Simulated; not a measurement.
# Lu, a composed functional: a self-consistent calculation at fixed positions

Program: an electronic-structure code (development build), plane waves with its own PAW datasets. The system is an isolated atom, molecule or cluster in a periodic box.

## Input

Lengths are in Å, energies in eV and positions fractional. Keys for the starting density, mixing and convergence are left out.

```yaml
crystal:
  lattice:
    - [10.047292, 0.0, 0.0]
    - [0.0, 9.422076, 0.0]
    - [0.0, 0.0, 10.148439]
  atoms:
    - { symbol: Lu, position: [0.187325, 0.536115, 0.316114] }
kpoints:
  mp_grid: { grid: [1, 1, 1], shift: [0.0, 0.0, 0.0] }
magnetization:
  spin_polarized: false
scf:
  occupations: { method: gaussian, width: 0.2667 }
  lower_state_search: "off"
hamiltonian:
  pseudopotentials: { kind: paw }
  xc: { exchange: r2scan, correlation: pbesol }
basis:
  ecutwfc: 500
```

## Result

- Free energy: -14750.3753 eV per cell, -14750.3753 eV per atom (its zero depends on the PAW datasets)
- Energy extrapolated to zero smearing: -14750.2097 eV per cell
- Valence electrons: 25
- k-points at the start of the run: 1
- Spin: not polarised

Electrons near each atom are the smooth valence density's integral over a sphere (radii in Å: Lu 1.40). The spheres may overlap, only waves up to 11 Å⁻¹ are summed, and the values aren't ionic charges.

| Atom | Electrons |
|---|---|
| Lu 1 | 22.69 |

Long-wave Fourier components of the smooth valence density, as its integral over the cell times exp(-iG·r), in electrons:

| h k l | d, Å | Re | Im |
|---|---|---|---|
| 0 0 1 | 10.148 | -9.63 | -21.8 |
| 1 0 0 | 10.047 | 9.14 | -22.0 |
| 0 1 0 | 9.422 | -23.1 | 5.32 |
| 1 0 1 | 7.140 | -22.8 | 0.49 |
| 1 0 -1 | 7.140 | 15.8 | 16.5 |
| 0 1 1 | 6.905 | 13.6 | 18.2 |
| 0 1 -1 | 6.905 | 4.25 | -22.3 |
| 1 1 0 | 6.873 | -3.77 | 22.4 |
| 1 -1 0 | 6.873 | -13.2 | 18.5 |
| 1 1 1 | 5.691 | 21.2 | -5.37 |
| 1 1 -1 | 5.691 | -18.2 | -12.0 |
| 1 -1 1 | 5.691 | 21.4 | 4.45 |
| 1 -1 -1 | 5.691 | -11.1 | -18.8 |
| 0 0 2 | 5.074 | -14.3 | 15.7 |

This state isn't known to be the ground state.
